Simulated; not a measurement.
# Th2Pd, PBE with spin-orbit coupling: a self-consistent calculation at fixed positions

Program: an electronic-structure code (development build), plane waves with its own PAW datasets. The cell is a known structure type with other elements put in, then strained and with its atoms displaced. It was generated, and needn't be a real material.

## Input

Lengths are in Å, energies in eV and positions fractional. Keys for the starting density, mixing and convergence are left out.

```yaml
crystal:
  lattice:
    - [-0.029545, 3.920868, 0.010445]
    - [3.926751, -0.029545, 0.014119]
    - [1.925364, 1.92847, -6.276357]
  atoms:
    - { symbol: Th, position: [0.342537, 0.331831, 0.298995] }
    - { symbol: Th, position: [0.655403, 0.655388, 0.685462] }
    - { symbol: Pd, position: [0.987105, 0.015244, 0.99853] }
kpoints:
  mp_grid: { grid: [5, 5, 3], shift: [0.5, 0.0, 0.5] }
magnetization:
  noncollinear: true
  spin_orbit: true
scf:
  occupations: { method: methfessel_paxton, width: 0.1142 }
hamiltonian:
  pseudopotentials: { kind: paw_fr }
  xc: pbe
basis:
  ecutwfc: 420
```

## Result

- Free energy: -33589.4127 eV per cell, -11196.4709 eV per atom (its zero depends on the PAW datasets)
- Energy extrapolated to zero smearing: -33589.4119 eV per cell
- Valence electrons: 42
- k-points at the start of the run: 38
- Spin: spinor wavefunctions, with every site's spin moment under 0.01 μB

Electrons near each atom are the smooth valence density's integral over a sphere (radii in Å: Th 1.40, Pd 1.40). The spheres may overlap, only waves up to 11 Å⁻¹ are summed, and the values aren't ionic charges.

| Atom | Electrons |
|---|---|
| Th 1 | 8.42 |
| Th 2 | 8.42 |
| Pd 3 | 17.10 |

Long-wave Fourier components of the smooth valence density, as the integral over the cell of the density times exp(-iG·r), in electrons:

| h k l | d, Å | Re | Im |
|---|---|---|---|
| 0 0 1 | 6.288 | 9.89 | -0.16 |
| 0 1 0 | 3.756 | 7.74 | -1.55 |
| 1 0 0 | 3.749 | 7.45 | 1.06 |
| 0 1 1 | 3.740 | 6.81 | -1.78 |
| 1 0 1 | 3.737 | 7.10 | 0.87 |
| 0 0 2 | 3.144 | 6.02 | -0.38 |
| 0 1 -1 | 2.876 | 17.9 | -1.24 |
| 1 0 -1 | 2.871 | 17.8 | 0.53 |
| 1 0 2 | 2.856 | 17.5 | 1.79 |
| 0 1 2 | 2.855 | 17.5 | 0.01 |
| 1 -1 0 | 2.795 | 17.1 | 1.71 |
| 1 1 1 | 2.754 | 16.9 | 0.52 |
| 1 -1 1 | 2.556 | 7.96 | 1.83 |
| 1 -1 -1 | 2.553 | 8.30 | 1.81 |

This state isn't known to be the ground state.
